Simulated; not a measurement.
# BiO2, PBE: a self-consistent calculation at fixed positions

Program: an electronic-structure code (development build), plane waves with its own PAW datasets. The cell is a known structure type with other elements put in, then strained and with its atoms displaced. It was generated, and needn't be a real material.

## Input

Lengths are in Å, energies in eV and positions fractional. Keys for the starting density, mixing and convergence are left out.

```yaml
crystal:
  lattice:
    - [-0.012912, 2.848316, 2.845353]
    - [2.7904, 0.008102, 2.824339]
    - [2.791809, 2.828712, 0.006693]
  atoms:
    - { symbol: Bi, position: [0.986694, 0.054455, 0.00368] }
    - { symbol: O, position: [0.255686, 0.24648, 0.265627] }
    - { symbol: O, position: [0.788458, 0.741037, 0.761222] }
kpoints:
  mp_grid: { grid: [6, 6, 6], shift: [0.0, 0.0, 0.0] }
magnetization:
  spin_polarized: false
scf:
  occupations: { method: fermi_dirac }
  lower_state_search: "off"
hamiltonian:
  pseudopotentials: { kind: paw }
  xc: pbe
basis:
  ecutwfc: 420
```

## Result

- Free energy: -13528.9189 eV per cell, -4509.6396 eV per atom (its zero depends on the PAW datasets)
- Energy extrapolated to zero smearing: -13528.8839 eV per cell
- Valence electrons: 27
- k-points at the start of the run: 112
- Spin: not polarised

Electrons near each atom are the smooth valence density's integral over a sphere (radii in Å: Bi 1.40, O 0.95). The spheres may overlap, only waves up to 11 Å⁻¹ are summed, and the values aren't ionic charges.

| Atom | Electrons |
|---|---|
| Bi 1 | 12.54 |
| O 2 | 5.54 |
| O 3 | 5.55 |

Long-wave Fourier components of the smooth valence density, as its integral over the cell times exp(-iG·r), in electrons:

| h k l | d, Å | Re | Im |
|---|---|---|---|
| 1 0 0 | 3.278 | 9.46 | 0.54 |
| 1 1 1 | 3.258 | 7.48 | -2.22 |
| 0 0 1 | 3.248 | 8.32 | -0.20 |
| 0 1 0 | 3.246 | 7.80 | -2.76 |
| 1 0 1 | 2.834 | -1.05 | 2.35 |
| 1 1 0 | 2.831 | -1.46 | -1.02 |
| 0 1 1 | 2.797 | -1.76 | -2.21 |
| 2 1 1 | 2.013 | 10.1 | -2.76 |
| 1 -1 0 | 1.995 | 9.85 | 0.80 |
| 1 0 -1 | 1.995 | 10.3 | 0.16 |
| 0 1 -1 | 1.993 | 10.1 | -0.66 |
| 1 1 2 | 1.987 | 9.91 | -2.89 |
| 1 2 1 | 1.985 | 9.42 | -3.43 |
| 2 0 1 | 1.714 | 2.37 | 0.79 |

This state isn't known to be the ground state.
